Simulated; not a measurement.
# Tb2Pt4, PBE: a self-consistent calculation at fixed positions

Program: an electronic-structure code (development build), plane waves with its own PAW datasets. The cell matches entry 1537898 of the Crystallography Open Database, at 0.971 times its volume per atom.

## Input

Lengths are in Å, energies in eV and positions fractional. Keys for the starting density, mixing and convergence are left out.

```yaml
crystal:
  lattice:
    - [0.0, 3.77136692, 3.77136692]
    - [3.77136692, 0.0, 3.77136692]
    - [3.77136692, 3.77136692, 0.0]
  atoms:
    - { symbol: Tb, position: [0.0, 0.0, 0.0] }
    - { symbol: Tb, position: [0.25, 0.25, 0.25] }
    - { symbol: Pt, position: [0.625, 0.625, 0.625] }
    - { symbol: Pt, position: [0.125, 0.625, 0.625] }
    - { symbol: Pt, position: [0.625, 0.625, 0.125] }
    - { symbol: Pt, position: [0.625, 0.125, 0.625] }
kpoints:
  mp_grid: { grid: [4, 4, 4], shift: [0.0, 0.0, 0.0] }
magnetization:
  spin_polarized: true
scf:
  occupations: { method: gaussian, width: 0.2255 }
hamiltonian:
  pseudopotentials: { kind: paw }
  xc: pbe
basis:
  ecutwfc: 420
```

## Result

- Free energy: -69985.9350 eV per cell, -11664.3225 eV per atom (its zero depends on the PAW datasets)
- Energy extrapolated to zero smearing: -69985.7886 eV per cell
- Valence electrons: 110
- k-points at the start of the run: 8
- Spin: collinear
- Total spin moment of the cell: about 11.8 μB

Electrons near each atom are the smooth valence density's integral over a sphere (radii in Å: Tb 1.40, Pt 1.40). The spheres may overlap, only waves up to 11 Å⁻¹ are summed, and the values aren't ionic charges. The spin moments are the program's own, from other spheres that don't overlap.

| Atom | Electrons | Spin moment, μB |
|---|---|---|
| Tb 1 | 16.85 | 5.81 |
| Tb 2 | 16.85 | 5.81 |
| Pt 3 | 17.24 | 0.02 |
| Pt 4 | 17.24 | 0.02 |
| Pt 5 | 17.24 | 0.02 |
| Pt 6 | 17.24 | 0.02 |

Long-wave Fourier components of the smooth valence density, as its integral over the cell times exp(-iG·r), in electrons:

| h k l | d, Å | Re | Im |
|---|---|---|---|
| 1 1 1 | 4.355 | -5.33 | -5.33 |
| 0 0 1 | 4.355 | -5.33 | 5.33 |
| 0 1 0 | 4.355 | -5.33 | 5.33 |
| 1 0 0 | 4.355 | -5.33 | 5.33 |
| 0 1 -1 | 2.667 | 20.8 | 0.00 |
| 1 0 -1 | 2.667 | 20.8 | 0.00 |
| 1 1 2 | 2.667 | 20.8 | 0.00 |
| 1 2 1 | 2.667 | 20.8 | 0.00 |
| 1 -1 0 | 2.667 | 20.8 | 0.00 |
| 2 1 1 | 2.667 | 20.8 | 0.00 |
| 0 1 2 | 2.274 | 20.0 | 20.0 |
| 0 2 1 | 2.274 | 20.0 | 20.0 |
| 1 0 2 | 2.274 | 20.0 | 20.0 |
| 1 1 -1 | 2.274 | 20.0 | -20.0 |

This state isn't known to be the ground state. An open f shell has many self-consistent states, and a run often ends in a higher one.
